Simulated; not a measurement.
# Ba2Zn2P2F2, a composed functional: a self-consistent calculation at fixed positions

Program: an electronic-structure code (development build), plane waves with its own PAW datasets. The cell is strained, with displaced atoms. It was generated, and needn't be a real material.

## Input

Lengths are in Å, energies in eV and positions fractional. Keys for the starting density, mixing and convergence are left out.

```yaml
crystal:
  lattice:
    - [4.24928, 0.04909, -0.0693]
    - [0.04909, 4.299692, 0.005379]
    - [-0.157687, 0.01224, 9.655966]
  atoms:
    - { symbol: Ba, position: [0.25909, 0.269094, 0.331754] }
    - { symbol: Ba, position: [0.785047, 0.736172, 0.674805] }
    - { symbol: Zn, position: [0.298941, 0.761385, 0.006575] }
    - { symbol: Zn, position: [0.776735, 0.209232, 0.002402] }
    - { symbol: P, position: [0.734658, 0.780599, 0.152985] }
    - { symbol: P, position: [0.256739, 0.311176, 0.850465] }
    - { symbol: F, position: [0.249793, 0.76958, 0.522317] }
    - { symbol: F, position: [0.757619, 0.221557, 0.499225] }
kpoints:
  mp_grid: { grid: [4, 4, 2], shift: [0.5, 0.0, 0.0] }
magnetization:
  spin_polarized: false
scf:
  occupations: { method: fermi_dirac, width: 0.0491 }
  lower_state_search: "off"
hamiltonian:
  pseudopotentials: { kind: paw }
  xc: { exchange: { b88: 0.64, slater: 0.36 }, correlation: pbe }
basis:
  ecutwfc: 420
```

## Result

- Free energy: -21427.4768 eV per cell, -2678.4346 eV per atom (its zero depends on the PAW datasets)
- Energy extrapolated to zero smearing: -21427.4768 eV per cell
- Valence electrons: 68
- k-points at the start of the run: 16
- Spin: not polarised

Electrons near each atom are the smooth valence density's integral over a sphere (radii in Å: Ba 1.40, Zn 1.40, P 1.39, F 0.96). The spheres may overlap, only waves up to 11 Å⁻¹ are summed, and the values aren't ionic charges.

| Atom | Electrons |
|---|---|
| Ba 1 | 7.32 |
| Ba 2 | 7.36 |
| Zn 3 | 11.29 |
| Zn 4 | 11.22 |
| P 5 | 4.46 |
| P 6 | 4.40 |
| F 7 | 6.68 |
| F 8 | 6.67 |

Long-wave Fourier components of the smooth valence density, as its integral over the cell times exp(-iG·r), in electrons:

| h k l | d, Å | Re | Im |
|---|---|---|---|
| 0 0 1 | 9.652 | 6.28 | 0.42 |
| 0 0 2 | 4.826 | 23.9 | -2.58 |
| 0 1 0 | 4.299 | 3.37 | 0.56 |
| 1 0 0 | 4.247 | -0.55 | 0.21 |
| 1 0 -1 | 3.935 | 1.34 | -1.05 |
| 0 1 1 | 3.932 | -3.71 | -0.69 |
| 0 1 -1 | 3.922 | 6.49 | 1.69 |
| 1 0 1 | 3.841 | -5.58 | 1.88 |
| 1 0 -2 | 3.241 | -9.52 | 0.79 |
| 0 0 3 | 3.217 | 10.1 | 0.45 |
| 0 1 2 | 3.215 | 17.3 | -1.89 |
| 0 1 -2 | 3.205 | -7.15 | 1.22 |
| 1 0 2 | 3.138 | 6.58 | -0.32 |
| 1 1 0 | 3.057 | 16.8 | -0.27 |

This state isn't known to be the ground state.
